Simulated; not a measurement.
# Rb2, a composed functional: a self-consistent calculation at fixed positions

Program: an electronic-structure code (development build), plane waves with its own PAW datasets. The cell is a known structure type with other elements put in, at an estimated volume. It was generated, and needn't be a real material.

## Input

Lengths are in Å, energies in eV and positions fractional. Keys for the starting density, mixing and convergence are left out.

```yaml
crystal:
  lattice:
    - [2.48325, 4.301115, 0.0]
    - [-2.48325, 4.301115, 0.0]
    - [-2.48325, 1.433701, 4.317014]
  atoms:
    - { symbol: Rb, position: [0.23391, 0.53218, 0.70173] }
    - { symbol: Rb, position: [0.76609, 0.46782, 0.29827] }
kpoints:
  mp_grid: { grid: [3, 3, 3], shift: [0, 0, 0] }
magnetization:
  spin_polarized: false
scf:
  occupations: { method: fermi_dirac }
hamiltonian:
  pseudopotentials: { kind: paw }
  xc:
    exchange: hjs_pbesol
    correlation: pbesol
    exx: { coeff: 0.16, omega: 0.192 }
basis:
  ecutwfc: 420
```

## Result

The hybrid ran on the mesh above. Its free energy and density were then corrected to a 5×5×4 mesh, by adding the change that a PBEsol run showed between the two meshes.

- Free energy: -6453.8696 eV per cell, -3226.9348 eV per atom (its zero depends on the PAW datasets)
- Valence electrons: 18
- k-points at the start of the run: 6
- Spin: not polarised

Electrons near each atom are the smooth valence density's integral over a sphere (radii in Å: Rb 1.40). The spheres may overlap, only waves up to 11 Å⁻¹ are summed, and the values aren't ionic charges.

| Atom | Electrons |
|---|---|
| Rb 1 | 7.49 |
| Rb 2 | 7.49 |

Long-wave Fourier components of the smooth valence density, as its integral over the cell times exp(-iG·r), in electrons:

| h k l | d, Å | Re | Im |
|---|---|---|---|
| 0 0 1 | 4.317 | -3.47 | 0.00 |
| 1 1 0 | 4.082 | 1.13 | 0.00 |
| 0 1 1 | 4.082 | 1.13 | 0.00 |
| 1 0 0 | 4.082 | 1.13 | 0.00 |
| 1 0 -1 | 3.583 | -9.70 | 0.00 |
| 1 1 1 | 3.583 | -9.70 | 0.00 |
| 0 1 0 | 3.583 | -9.71 | 0.00 |
| 1 1 -1 | 2.587 | 6.15 | 0.00 |
| 0 1 2 | 2.587 | 6.16 | 0.00 |
| 1 0 1 | 2.587 | 6.15 | 0.00 |
| 1 2 1 | 2.483 | 6.24 | 0.00 |
| 1 -1 -1 | 2.483 | 6.24 | 0.00 |
| 2 1 0 | 2.483 | 6.24 | 0.00 |
| 1 0 -2 | 2.219 | 2.41 | 0.00 |

This state isn't known to be the ground state.
